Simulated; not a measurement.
# Sr4Zn4As6, r2SCAN: a self-consistent calculation at fixed positions

Program: an electronic-structure code (development build), plane waves with its own PAW datasets. The cell is strained, with displaced atoms. It was generated, and needn't be a real material.

## Input

Lengths are in Å, energies in eV and positions fractional. Keys for the starting density, mixing and convergence are left out.

```yaml
crystal:
  lattice:
    - [-0.056238, 4.1182, -0.020241]
    - [8.102461, -2.165725, -0.070382]
    - [-0.961721, 2.118324, -9.528065]
  atoms:
    - { symbol: Sr, position: [0.287337, 0.869086, 0.312438] }
    - { symbol: Sr, position: [0.767605, 0.134946, 0.667684] }
    - { symbol: Sr, position: [0.347077, 0.75329, 0.964802] }
    - { symbol: Sr, position: [0.591934, 0.246768, 0.025914] }
    - { symbol: Zn, position: [0.036624, 0.735179, 0.669324] }
    - { symbol: Zn, position: [0.018965, 0.211223, 0.314412] }
    - { symbol: Zn, position: [0.425391, 0.456207, 0.644763] }
    - { symbol: Zn, position: [0.618338, 0.522247, 0.351544] }
    - { symbol: As, position: [0.016588, 0.999905, 0.884387] }
    - { symbol: As, position: [0.905043, 0.977517, 0.12381] }
    - { symbol: As, position: [0.204491, 0.5243, 0.227214] }
    - { symbol: As, position: [0.838535, 0.489951, 0.792257] }
    - { symbol: As, position: [0.374844, 0.248783, 0.454816] }
    - { symbol: As, position: [0.627355, 0.76897, 0.574386] }
kpoints:
  mp_grid: { grid: [5, 3, 2], shift: [0.5, 0.0, 0.5] }
magnetization:
  spin_polarized: false
scf:
  occupations: { method: fermi_dirac }
  lower_state_search: "off"
hamiltonian:
  pseudopotentials: { kind: paw }
  xc: r2scan
basis:
  ecutwfc: 500
```

## Result

- Free energy: -56721.1339 eV per cell, -4051.5096 eV per atom (its zero depends on the PAW datasets)
- Energy extrapolated to zero smearing: -56721.1328 eV per cell
- Valence electrons: 178
- k-points at the start of the run: 15
- Spin: not polarised

Electrons near each atom are the smooth valence density's integral over a sphere (radii in Å: Sr 1.40, Zn 1.40, As 1.40). The spheres may overlap, only waves up to 11 Å⁻¹ are summed, and the values aren't ionic charges.

| Atom | Electrons |
|---|---|
| Sr 1 | 8.14 |
| Sr 2 | 8.11 |
| Sr 3 | 8.10 |
| Sr 4 | 8.08 |
| Zn 5 | 11.63 |
| Zn 6 | 11.47 |
| Zn 7 | 11.42 |
| Zn 8 | 11.42 |
| As 9 | 14.35 |
| As 10 | 14.43 |
| As 11 | 14.29 |
| As 12 | 14.33 |
| As 13 | 14.49 |
| As 14 | 14.39 |

Long-wave Fourier components of the smooth valence density, as its integral over the cell times exp(-iG·r), in electrons:

| h k l | d, Å | Re | Im |
|---|---|---|---|
| 0 0 1 | 9.526 | -14.0 | 0.91 |
| 0 1 0 | 8.042 | -6.59 | 1.84 |
| 0 1 -1 | 6.428 | 34.4 | 5.74 |
| 0 1 1 | 5.896 | 6.85 | 0.10 |
| 0 0 2 | 4.763 | -16.8 | -2.27 |
| 0 1 -2 | 4.265 | 5.67 | -1.63 |
| 0 2 0 | 4.021 | 9.08 | 0.00 |
| 1 -1 1 | 3.953 | 4.57 | -2.30 |
| 0 1 2 | 3.950 | 40.9 | -5.45 |
| 1 -1 0 | 3.902 | 25.8 | 2.00 |
| 1 0 0 | 3.890 | 8.38 | 1.49 |
| 1 0 1 | 3.872 | 4.86 | 5.78 |
| 0 2 -1 | 3.826 | 31.1 | 5.46 |
| 0 2 1 | 3.594 | 26.0 | -2.03 |

This state isn't known to be the ground state.
